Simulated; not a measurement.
# O2S2La2Cu2, r2SCAN: a self-consistent calculation at fixed positions

Program: an electronic-structure code (development build), plane waves with its own PAW datasets. The cell matches entry 1532334 of the Crystallography Open Database, at 0.967 times its volume per atom.

## Input

Lengths are in Å, energies in eV and positions fractional. Keys for the starting density, mixing and convergence are left out.

```yaml
crystal:
  lattice:
    - [3.95126595, 0.0, 0.0]
    - [0.0, 3.95126595, 0.0]
    - [0.0, 0.0, 8.421553]
  atoms:
    - { symbol: O, position: [0.25, 0.75, 0.0] }
    - { symbol: O, position: [0.75, 0.25, 0.0] }
    - { symbol: S, position: [0.25, 0.25, 0.661] }
    - { symbol: S, position: [0.75, 0.75, 0.339] }
    - { symbol: La, position: [0.25, 0.25, 0.1478] }
    - { symbol: La, position: [0.75, 0.75, 0.8522] }
    - { symbol: Cu, position: [0.25, 0.75, 0.5] }
    - { symbol: Cu, position: [0.75, 0.25, 0.5] }
kpoints:
  mp_grid: { grid: [5, 5, 2], shift: [0.5, 0.5, 0.5] }
magnetization:
  spin_polarized: false
scf:
  occupations: { method: gaussian, width: 0.0286 }
hamiltonian:
  pseudopotentials: { kind: paw }
  xc: r2scan
basis:
  ecutwfc: 500
```

## Result

- Free energy: -28753.5310 eV per cell, -3594.1914 eV per atom (its zero depends on the PAW datasets)
- Energy extrapolated to zero smearing: -28753.5310 eV per cell
- Valence electrons: 84
- k-points at the start of the run: 6
- Spin: not polarised

Electrons near each atom are the smooth valence density's integral over a sphere (radii in Å: O 0.95, S 1.32, La 1.40, Cu 1.40). The spheres may overlap, only waves up to 11 Å⁻¹ are summed, and the values aren't ionic charges.

| Atom | Electrons |
|---|---|
| O 1 | 5.77 |
| O 2 | 5.77 |
| S 3 | 5.49 |
| S 4 | 5.49 |
| La 5 | 8.31 |
| La 6 | 8.31 |
| Cu 7 | 18.64 |
| Cu 8 | 18.64 |

Long-wave Fourier components of the smooth valence density, as its integral over the cell times exp(-iG·r), in electrons:

| h k l | d, Å | Re | Im |
|---|---|---|---|
| 0 0 1 | 8.422 | -19.3 | 0.00 |
| 0 0 2 | 4.211 | 36.4 | 0.00 |
| 0 1 1 | 3.577 | -2.53 | 0.00 |
| 0 1 -1 | 3.577 | 2.53 | 0.00 |
| 1 0 1 | 3.577 | -2.53 | 0.00 |
| 1 0 -1 | 3.577 | 2.53 | 0.00 |
| 0 1 2 | 2.881 | -11.6 | 0.00 |
| 0 1 -2 | 2.881 | 11.6 | 0.00 |
| 1 0 2 | 2.881 | -11.6 | 0.00 |
| 1 0 -2 | 2.881 | 11.6 | 0.00 |
| 0 0 3 | 2.807 | -21.6 | 0.00 |
| 1 1 0 | 2.794 | 25.2 | 0.00 |
| 1 -1 0 | 2.794 | -25.2 | 0.00 |
| 1 1 1 | 2.652 | -20.8 | 0.00 |

This state isn't known to be the ground state.
